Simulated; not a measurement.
# CsBr, Hartree-Fock: a self-consistent calculation at fixed positions

Program: an electronic-structure code (development build), plane waves with its own PAW datasets. The cell is a known structure type with other elements put in, at an estimated volume. It was generated, and needn't be a real material.

## Input

Lengths are in Å, energies in eV and positions fractional. Keys for the starting density, mixing and convergence are left out.

```yaml
crystal:
  lattice:
    - [0.0, 3.41044, 3.41044]
    - [3.41044, 0.0, 3.41044]
    - [3.41044, 3.41044, 0.0]
  atoms:
    - { symbol: Cs, position: [0.0, 0.0, 0.0] }
    - { symbol: Br, position: [0.5, 0.5, 0.5] }
kpoints:
  mp_grid: { grid: [3, 3, 3], shift: [0, 0, 0] }
magnetization:
  spin_polarized: false
scf:
  occupations: { method: fermi_dirac }
hamiltonian:
  pseudopotentials: { kind: paw }
  xc: hf
basis:
  ecutwfc: 420
```

## Result

The hybrid ran on the mesh above. Its free energy and density were then corrected to a 5×5×5 mesh, by adding the change that a PBE run showed between the two meshes.

- Free energy: -8353.4753 eV per cell, -4176.7376 eV per atom (its zero depends on the PAW datasets)
- Valence electrons: 16
- k-points at the start of the run: 4
- Spin: not polarised

Electrons near each atom are the smooth valence density's integral over a sphere (radii in Å: Cs 1.40, Br 1.40). The spheres may overlap, only waves up to 11 Å⁻¹ are summed, and the values aren't ionic charges.

| Atom | Electrons |
|---|---|
| Cs 1 | 6.70 |
| Br 2 | 6.21 |

Long-wave Fourier components of the smooth valence density, as its integral over the cell times exp(-iG·r), in electrons:

| h k l | d, Å | Re | Im |
|---|---|---|---|
| 0 1 0 | 3.938 | 0.23 | 0.00 |
| 1 0 0 | 3.938 | 0.23 | 0.00 |
| 0 0 1 | 3.938 | 0.23 | 0.00 |
| 1 1 1 | 3.938 | 0.23 | 0.00 |
| 1 1 0 | 3.410 | 7.43 | 0.00 |
| 0 1 1 | 3.410 | 7.43 | 0.00 |
| 1 0 1 | 3.410 | 7.43 | 0.00 |
| 1 -1 0 | 2.412 | 3.27 | 0.00 |
| 1 2 1 | 2.412 | 3.27 | 0.00 |
| 2 1 1 | 2.412 | 3.27 | 0.00 |
| 0 1 -1 | 2.412 | 3.27 | 0.00 |
| 1 0 -1 | 2.412 | 3.27 | 0.00 |
| 1 1 2 | 2.412 | 3.27 | 0.00 |
| 1 2 0 | 2.057 | -0.08 | 0.00 |

This state isn't known to be the ground state.
